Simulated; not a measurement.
# As6Ta6, r2SCAN: a self-consistent calculation at fixed positions

Program: an electronic-structure code (development build), plane waves with its own PAW datasets. The cell is a slab in vacuum. It was generated, and needn't be a real material.

## Input

Lengths are in Å, energies in eV and positions fractional. Keys for the starting density, mixing and convergence are left out.

```yaml
crystal:
  lattice:
    - [3.421224, 0.0, 0.0]
    - [1.468561, -5.889092, 0.0]
    - [0.0, 0.0, 21.730785]
  atoms:
    - { symbol: As, position: [0.394014, 0.314431, 0.142846] }
    - { symbol: As, position: [0.335454, 0.483729, 0.300742] }
    - { symbol: As, position: [0.281194, 0.666286, 0.463053] }
    - { symbol: As, position: [0.197613, 0.696301, 0.020141] }
    - { symbol: As, position: [0.092702, 0.855797, 0.183464] }
    - { symbol: As, position: [0.070264, 0.013134, 0.346993] }
    - { symbol: Ta, position: [0.003396, 0.059737, 0.074662] }
    - { symbol: Ta, position: [0.917999, 0.250168, 0.232439] }
    - { symbol: Ta, position: [0.871908, 0.418272, 0.394461] }
    - { symbol: Ta, position: [0.735821, 0.603057, 0.111683] }
    - { symbol: Ta, position: [0.644026, 0.789488, 0.272335] }
    - { symbol: Ta, position: [0.666378, 0.939424, 0.435443] }
kpoints:
  mp_grid: { grid: [5, 3, 1], shift: [0.5, 0.5, 0.0] }
magnetization:
  spin_polarized: false
scf:
  occupations: { method: fermi_dirac }
  lower_state_search: "off"
hamiltonian:
  pseudopotentials: { kind: paw }
  xc: r2scan
basis:
  ecutwfc: 500
```

## Result

- Free energy: -88853.4912 eV per cell, -7404.4576 eV per atom (its zero depends on the PAW datasets)
- Energy extrapolated to zero smearing: -88853.3662 eV per cell
- Valence electrons: 168
- k-points at the start of the run: 8
- Spin: not polarised

Electrons near each atom are the smooth valence density's integral over a sphere (radii in Å: As 1.40, Ta 1.40). The spheres may overlap, only waves up to 11 Å⁻¹ are summed, and the values aren't ionic charges.

| Atom | Electrons |
|---|---|
| As 1 | 14.66 |
| As 2 | 14.61 |
| As 3 | 14.46 |
| As 4 | 14.18 |
| As 5 | 14.53 |
| As 6 | 14.49 |
| Ta 7 | 11.06 |
| Ta 8 | 11.21 |
| Ta 9 | 11.04 |
| Ta 10 | 11.25 |
| Ta 11 | 11.29 |
| Ta 12 | 11.25 |

Long-wave Fourier components of the smooth valence density, as its integral over the cell times exp(-iG·r), in electrons:

| h k l | d, Å | Re | Im |
|---|---|---|---|
| 0 0 1 | 21.731 | 1.39 | -109 |
| 0 0 2 | 10.865 | -5.66 | -0.24 |
| 0 0 3 | 7.244 | -1.00 | -32.1 |
| 0 1 0 | 5.889 | -3.64 | 20.9 |
| 0 1 1 | 5.684 | 1.38 | -0.99 |
| 0 1 -1 | 5.684 | -3.47 | -2.19 |
| 0 0 4 | 5.433 | -4.59 | 2.76 |
| 0 1 2 | 5.178 | -6.26 | 20.8 |
| 0 1 -2 | 5.178 | 1.72 | 18.8 |
| 0 1 3 | 4.569 | 4.74 | 0.96 |
| 0 1 -3 | 4.569 | -5.10 | 3.10 |
| 0 0 5 | 4.346 | -3.42 | -12.6 |
| 0 1 4 | 3.993 | -7.44 | 28.0 |
| 0 1 -4 | 3.993 | -0.63 | 20.0 |

This state isn't known to be the ground state.
